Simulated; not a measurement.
# H3Pt8K, LDA: a self-consistent calculation at fixed positions

Program: an electronic-structure code (development build), plane waves with its own PAW datasets. The cell is a known structure type with other elements put in, at an estimated volume. It was generated, and needn't be a real material.

## Input

Lengths are in Å, energies in eV and positions fractional. Keys for the starting density, mixing and convergence are left out.

```yaml
crystal:
  lattice:
    - [4.756807, 3.036142, 0.0]
    - [4.756807, -3.036142, 0.0]
    - [0.740153, 0.0, -8.460001]
  atoms:
    - { symbol: H, position: [0.62, 0.62, 0.71] }
    - { symbol: H, position: [0.38, 0.38, 0.29] }
    - { symbol: Pt, position: [0.22, 0.22, 0.46] }
    - { symbol: Pt, position: [0.78, 0.78, 0.54] }
    - { symbol: H, position: [0.0, 0.0, 0.5] }
    - { symbol: K, position: [0.0, 0.0, 0.0] }
    - { symbol: Pt, position: [0.27, 0.77, 0.68] }
    - { symbol: Pt, position: [0.23, 0.73, 0.32] }
    - { symbol: Pt, position: [0.73, 0.23, 0.32] }
    - { symbol: Pt, position: [0.77, 0.27, 0.68] }
    - { symbol: Pt, position: [0.69, 0.69, 0.9] }
    - { symbol: Pt, position: [0.31, 0.31, 0.1] }
kpoints:
  mp_grid: { grid: [4, 4, 2], shift: [0.5, 0.5, 0.5] }
magnetization:
  spin_polarized: false
scf:
  occupations: { method: gaussian, width: 0.0893 }
  lower_state_search: "off"
hamiltonian:
  pseudopotentials: { kind: paw }
  xc: lda
basis:
  ecutwfc: 420
```

## Result

- Free energy: -99489.8202 eV per cell, -8290.8183 eV per atom (its zero depends on the PAW datasets)
- Energy extrapolated to zero smearing: -99489.7901 eV per cell
- Valence electrons: 156
- k-points at the start of the run: 10
- Spin: not polarised

Electrons near each atom are the smooth valence density's integral over a sphere (radii in Å: H 0.66, Pt 1.40, K 1.40). The spheres may overlap, only waves up to 11 Å⁻¹ are summed, and the values aren't ionic charges.

| Atom | Electrons |
|---|---|
| H 1 | 0.71 |
| H 2 | 0.71 |
| Pt 3 | 16.60 |
| Pt 4 | 16.60 |
| H 5 | 0.54 |
| K 6 | 7.92 |
| Pt 7 | 16.68 |
| Pt 8 | 16.68 |
| Pt 9 | 16.68 |
| Pt 10 | 16.68 |
| Pt 11 | 16.63 |
| Pt 12 | 16.63 |

Long-wave Fourier components of the smooth valence density, as its integral over the cell times exp(-iG·r), in electrons:

| h k l | d, Å | Re | Im |
|---|---|---|---|
| 0 0 1 | 8.460 | -27.1 | 0.00 |
| 0 1 0 | 5.113 | 1.23 | 0.00 |
| 1 0 0 | 5.113 | 1.23 | 0.00 |
| 1 1 0 | 4.739 | 15.7 | 0.00 |
| 0 1 1 | 4.470 | -30.7 | 0.00 |
| 1 0 1 | 4.470 | -30.7 | 0.00 |
| 1 1 1 | 4.297 | 14.1 | 0.00 |
| 0 1 -1 | 4.287 | 15.6 | 0.00 |
| 1 0 -1 | 4.287 | 15.6 | 0.00 |
| 0 0 2 | 4.230 | 3.18 | 0.00 |
| 1 1 -1 | 3.989 | -29.9 | 0.00 |
| 0 1 2 | 3.337 | -1.41 | 0.00 |
| 1 0 2 | 3.337 | -1.41 | 0.00 |
| 1 1 2 | 3.302 | -37.1 | 0.00 |

This state isn't known to be the ground state.
